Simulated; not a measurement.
# Pt4As8, r2SCAN: a self-consistent calculation at fixed positions

Program: an electronic-structure code (development build), plane waves with its own PAW datasets. The cell is disordered. It was generated, and needn't be a real material.

## Input

Lengths are in Å, energies in eV and positions fractional. Keys for the starting density, mixing and convergence are left out.

```yaml
crystal:
  lattice:
    - [5.619584, 0.998046, 1.09064]
    - [-0.7126, 5.71785, 0.347666]
    - [0.307851, -0.35863, 6.578174]
  atoms:
    - { symbol: Pt, position: [0.804043, 0.979329, 0.928102] }
    - { symbol: Pt, position: [0.030152, 0.285404, 0.134213] }
    - { symbol: Pt, position: [0.895336, 0.619129, 0.652163] }
    - { symbol: Pt, position: [0.334631, 0.391992, 0.515537] }
    - { symbol: As, position: [0.925204, 0.173038, 0.553556] }
    - { symbol: As, position: [0.644924, 0.059468, 0.330463] }
    - { symbol: As, position: [0.386593, 0.111306, 0.829082] }
    - { symbol: As, position: [0.093358, 0.829159, 0.205909] }
    - { symbol: As, position: [0.271835, 0.874191, 0.526073] }
    - { symbol: As, position: [0.563585, 0.376337, 0.059343] }
    - { symbol: As, position: [0.708975, 0.617839, 0.320529] }
    - { symbol: As, position: [0.427433, 0.665798, 0.813283] }
kpoints:
  mp_grid: { grid: [3, 3, 3], shift: [0.0, 0.5, 0.0] }
magnetization:
  spin_polarized: false
scf:
  occupations: { method: cold, width: 0.1485 }
  lower_state_search: "off"
hamiltonian:
  pseudopotentials: { kind: paw }
  xc: r2scan
basis:
  ecutwfc: 500
```

## Result

- Free energy: -89059.1015 eV per cell, -7421.5918 eV per atom (its zero depends on the PAW datasets)
- Energy extrapolated to zero smearing: -89059.0976 eV per cell
- Valence electrons: 192
- k-points at the start of the run: 14
- Spin: not polarised

Electrons near each atom are the smooth valence density's integral over a sphere (radii in Å: Pt 1.40, As 1.40). The spheres may overlap, only waves up to 11 Å⁻¹ are summed, and the values aren't ionic charges.

| Atom | Electrons |
|---|---|
| Pt 1 | 17.00 |
| Pt 2 | 16.95 |
| Pt 3 | 16.99 |
| Pt 4 | 17.03 |
| As 5 | 14.09 |
| As 6 | 14.27 |
| As 7 | 14.10 |
| As 8 | 13.98 |
| As 9 | 14.26 |
| As 10 | 14.11 |
| As 11 | 14.17 |
| As 12 | 14.07 |

Long-wave Fourier components of the smooth valence density, as the integral over the cell of the density times exp(-iG·r), in electrons:

| h k l | d, Å | Re | Im |
|---|---|---|---|
| 0 0 1 | 6.428 | -10.5 | -1.24 |
| 0 1 0 | 5.761 | 6.70 | -5.30 |
| 1 0 0 | 5.653 | 0.45 | 7.27 |
| 1 0 1 | 4.811 | 7.07 | 0.10 |
| 0 1 -1 | 4.320 | 15.3 | -9.01 |
| 0 1 1 | 4.261 | -0.42 | -8.03 |
| 1 1 0 | 4.170 | 9.26 | 3.40 |
| 1 -1 0 | 3.913 | 8.91 | -1.14 |
| 1 0 -1 | 3.841 | -17.8 | 20.5 |
| 1 1 1 | 3.775 | 7.42 | -1.64 |
| 1 -1 1 | 3.616 | 2.91 | 3.01 |
| 1 1 -1 | 3.274 | 6.26 | 14.7 |
| 0 0 2 | 3.214 | 4.97 | -4.79 |
| 1 -1 -1 | 3.123 | 10.2 | 3.45 |

This state isn't known to be the ground state.
